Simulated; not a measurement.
# Si2Er2, PBE: a self-consistent calculation at fixed positions

Program: an electronic-structure code (development build), plane waves with its own PAW datasets. The cell is strained, with displaced atoms. It was generated, and needn't be a real material.

## Input

Lengths are in Å, energies in eV and positions fractional. Keys for the starting density, mixing and convergence are left out.

```yaml
crystal:
  lattice:
    - [4.328402, 0.053825, -0.045565]
    - [2.097782, -5.244667, -0.018158]
    - [0.041046, 0.003376, -3.616015]
  atoms:
    - { symbol: Si, position: [0.397421, 0.205509, 0.758998] }
    - { symbol: Si, position: [0.532825, 0.86429, 0.227839] }
    - { symbol: Er, position: [0.162653, 0.706893, 0.855027] }
    - { symbol: Er, position: [0.83608, 0.30615, 0.238059] }
kpoints:
  mp_grid: { grid: [5, 4, 5], shift: [0.5, 0.5, 0.0] }
magnetization:
  spin_polarized: false
scf:
  occupations: { method: fermi_dirac, width: 0.0678 }
  lower_state_search: "off"
hamiltonian:
  pseudopotentials: { kind: paw }
  xc: pbe
basis:
  ecutwfc: 420
```

## Result

- Free energy: -25445.0835 eV per cell, -6361.2709 eV per atom (its zero depends on the PAW datasets)
- Energy extrapolated to zero smearing: -25444.7787 eV per cell
- Valence electrons: 52
- k-points at the start of the run: 50
- Spin: not polarised

Electrons near each atom are the smooth valence density's integral over a sphere (radii in Å: Si 1.40, Er 1.40). The spheres may overlap, only waves up to 11 Å⁻¹ are summed, and the values aren't ionic charges.

| Atom | Electrons |
|---|---|
| Si 1 | 3.48 |
| Si 2 | 3.48 |
| Er 3 | 20.20 |
| Er 4 | 20.12 |

Long-wave Fourier components of the smooth valence density, as its integral over the cell times exp(-iG·r), in electrons:

| h k l | d, Å | Re | Im |
|---|---|---|---|
| 0 1 0 | 5.270 | -8.99 | -0.10 |
| 1 0 0 | 4.038 | 14.1 | -0.76 |
| 1 1 0 | 3.968 | 19.1 | -0.83 |
| 0 0 1 | 3.615 | 11.5 | -3.34 |
| 0 1 -1 | 2.983 | 20.0 | 6.16 |
| 0 1 1 | 2.979 | -25.3 | 9.07 |
| 1 -1 0 | 2.761 | -26.8 | -1.22 |
| 1 0 1 | 2.722 | 26.1 | -7.48 |
| 1 1 1 | 2.699 | -13.1 | 4.01 |
| 1 2 0 | 2.695 | -24.4 | 1.88 |
| 1 0 -1 | 2.666 | -16.4 | -4.95 |
| 1 1 -1 | 2.647 | 25.0 | 6.28 |
| 0 2 0 | 2.635 | -22.3 | 2.17 |
| 1 -1 1 | 2.211 | -2.65 | 0.94 |

This state isn't known to be the ground state.
